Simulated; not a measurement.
# Li2Ni2Au2O8, PBE: a self-consistent calculation at fixed positions

Program: an electronic-structure code (development build), plane waves with its own PAW datasets. The cell is a known structure type with other elements put in, then strained and with its atoms displaced. It was generated, and needn't be a real material.

## Input

Lengths are in Å, energies in eV and positions fractional. Keys for the starting density, mixing and convergence are left out.

```yaml
crystal:
  lattice:
    - [-0.008669, 5.989565, -0.000275]
    - [5.82805, -0.008449, 0.00854]
    - [2.903086, 2.990765, -4.508977]
  atoms:
    - { symbol: Li, position: [0.002348, 0.018778, 0.496103] }
    - { symbol: Li, position: [0.986425, 0.499927, 0.498468] }
    - { symbol: Ni, position: [0.00942, 0.995262, 0.999289] }
    - { symbol: Ni, position: [0.50308, 0.013303, 0.006156] }
    - { symbol: Au, position: [0.619129, 0.366849, 0.245453] }
    - { symbol: Au, position: [0.356361, 0.604288, 0.781688] }
    - { symbol: O, position: [0.303114, 0.268724, 0.44272] }
    - { symbol: O, position: [0.768418, 0.270945, 0.445746] }
    - { symbol: O, position: [0.715938, 0.709849, 0.564698] }
    - { symbol: O, position: [0.244366, 0.741556, 0.548424] }
    - { symbol: O, position: [0.250889, 0.250672, 0.002526] }
    - { symbol: O, position: [0.239508, 0.752283, 0.017963] }
    - { symbol: O, position: [0.739742, 0.233634, 0.017919] }
    - { symbol: O, position: [0.753511, 0.758501, 0.020899] }
kpoints:
  mp_grid: { grid: [4, 4, 4], shift: [0.5, 0.5, 0.5] }
magnetization:
  spin_polarized: false
scf:
  occupations: { method: fermi_dirac }
  lower_state_search: "off"
hamiltonian:
  pseudopotentials: { kind: paw }
  xc: pbe
basis:
  ecutwfc: 420
```

## Result

- Free energy: -42903.4671 eV per cell, -3064.5334 eV per atom (its zero depends on the PAW datasets)
- Energy extrapolated to zero smearing: -42903.2990 eV per cell
- Valence electrons: 128
- k-points at the start of the run: 32
- Spin: not polarised

Electrons near each atom are the smooth valence density's integral over a sphere (radii in Å: Li 1.40, Ni 1.38, Au 1.40, O 0.95). The spheres may overlap, only waves up to 11 Å⁻¹ are summed, and the values aren't ionic charges.

| Atom | Electrons |
|---|---|
| Li 1 | 3.03 |
| Li 2 | 3.02 |
| Ni 3 | 17.55 |
| Ni 4 | 17.47 |
| Au 5 | 20.04 |
| Au 6 | 19.52 |
| O 7 | 6.05 |
| O 8 | 5.75 |
| O 9 | 5.67 |
| O 10 | 5.74 |
| O 11 | 5.81 |
| O 12 | 5.66 |
| O 13 | 5.78 |
| O 14 | 5.63 |

Long-wave Fourier components of the smooth valence density, as its integral over the cell times exp(-iG·r), in electrons:

| h k l | d, Å | Re | Im |
|---|---|---|---|
| 1 0 1 | 4.991 | 17.6 | -0.48 |
| 1 0 0 | 4.990 | -18.2 | -1.83 |
| 0 1 0 | 4.903 | 7.25 | -3.07 |
| 0 1 1 | 4.890 | 5.42 | -1.46 |
| 0 0 1 | 4.513 | 31.0 | -2.79 |
| 1 -1 0 | 4.183 | -0.17 | -3.64 |
| 1 1 1 | 4.171 | 1.29 | 3.96 |
| 1 -1 1 | 3.071 | -22.9 | 2.50 |
| 1 1 0 | 3.066 | 23.5 | 5.07 |
| 1 -1 -1 | 3.065 | 23.6 | -0.78 |
| 1 1 2 | 3.060 | -23.0 | 2.49 |
| 2 0 1 | 2.995 | 0.36 | -5.59 |
| 0 2 1 | 2.914 | 44.7 | 2.45 |
| 1 0 2 | 2.689 | 20.8 | -1.28 |

This state isn't known to be the ground state.
